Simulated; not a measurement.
# Br16Pa4, r2SCAN: a self-consistent calculation at fixed positions

Program: an electronic-structure code (development build), plane waves with its own PAW datasets. The cell is disordered. It was generated, and needn't be a real material.

## Input

Lengths are in Å, energies in eV and positions fractional. Keys for the starting density, mixing and convergence are left out.

```yaml
crystal:
  lattice:
    - [8.075927, 1.160143, 0.222458]
    - [-0.572689, 9.453858, 0.6228]
    - [0.397127, 0.919998, 8.236195]
  atoms:
    - { symbol: Br, position: [0.723869, 0.70732, 0.15969] }
    - { symbol: Br, position: [0.722354, 0.883227, 0.450045] }
    - { symbol: Br, position: [0.421576, 0.596436, 0.433783] }
    - { symbol: Br, position: [0.748909, 0.110901, 0.640185] }
    - { symbol: Br, position: [0.390064, 0.839206, 0.165509] }
    - { symbol: Br, position: [0.459126, 0.421019, 0.87986] }
    - { symbol: Br, position: [0.044584, 0.857279, 0.288042] }
    - { symbol: Br, position: [0.426857, 0.267403, 0.6099] }
    - { symbol: Br, position: [0.138311, 0.595632, 0.674954] }
    - { symbol: Br, position: [0.556313, 0.340377, 0.268821] }
    - { symbol: Br, position: [0.893782, 0.822899, 0.750559] }
    - { symbol: Br, position: [0.093983, 0.271114, 0.772237] }
    - { symbol: Br, position: [0.17825, 0.262229, 0.379927] }
    - { symbol: Br, position: [0.547663, 0.753826, 0.863557] }
    - { symbol: Br, position: [0.363347, 0.127298, 0.96674] }
    - { symbol: Br, position: [0.132487, 0.920563, 0.939771] }
    - { symbol: Pa, position: [0.82235, 0.466671, 0.505433] }
    - { symbol: Pa, position: [0.121584, 0.562379, 0.095715] }
    - { symbol: Pa, position: [0.311207, 0.924968, 0.554629] }
    - { symbol: Pa, position: [0.767467, 0.088409, 0.060672] }
kpoints:
  mp_grid: { grid: [3, 2, 3], shift: [0.5, 0.5, 0.0] }
magnetization:
  spin_polarized: false
scf:
  occupations: { method: fermi_dirac }
  lower_state_search: "off"
hamiltonian:
  pseudopotentials: { kind: paw }
  xc: r2scan
total_charge: 2
basis:
  ecutwfc: 500
```

## Result

- Free energy: -99330.1245 eV per cell, -4966.5062 eV per atom (its zero depends on the PAW datasets)
- Energy extrapolated to zero smearing: -99329.4036 eV per cell
- Valence electrons: 162
- k-points at the start of the run: 9
- Spin: not polarised

Electrons near each atom are the smooth valence density's integral over a sphere (radii in Å: Br 1.40, Pa 1.40). The spheres may overlap, only waves up to 11 Å⁻¹ are summed, and the values aren't ionic charges.

| Atom | Electrons |
|---|---|
| Br 1 | 6.00 |
| Br 2 | 6.02 |
| Br 3 | 6.00 |
| Br 4 | 5.97 |
| Br 5 | 6.01 |
| Br 6 | 5.95 |
| Br 7 | 6.07 |
| Br 8 | 5.98 |
| Br 9 | 6.01 |
| Br 10 | 5.98 |
| Br 11 | 5.97 |
| Br 12 | 6.00 |
| Br 13 | 6.00 |
| Br 14 | 5.98 |
| Br 15 | 5.95 |
| Br 16 | 6.05 |
| Pa 17 | 9.35 |
| Pa 18 | 9.37 |
| Pa 19 | 9.32 |
| Pa 20 | 9.35 |

Long-wave Fourier components of the smooth valence density, as its integral over the cell times exp(-iG·r), in electrons:

| h k l | d, Å | Re | Im |
|---|---|---|---|
| 0 1 0 | 9.326 | 4.93 | 8.30 |
| 0 0 1 | 8.148 | -4.19 | 1.66 |
| 1 0 0 | 8.109 | -3.39 | -6.76 |
| 0 1 1 | 6.715 | 14.7 | 7.35 |
| 1 1 0 | 6.341 | -0.70 | 10.1 |
| 1 0 1 | 5.983 | 5.84 | -1.12 |
| 1 -1 0 | 5.919 | -1.07 | -1.80 |
| 0 1 -1 | 5.685 | -0.17 | -0.09 |
| 1 0 -1 | 5.538 | -3.18 | -4.55 |
| 1 1 1 | 5.487 | 1.92 | 8.16 |
| 1 -1 -1 | 4.905 | 3.31 | 4.28 |
| 1 -1 1 | 4.681 | 0.48 | 8.00 |
| 0 2 0 | 4.663 | -0.89 | 9.40 |
| 1 1 -1 | 4.630 | 3.21 | 13.2 |

This state isn't known to be the ground state.
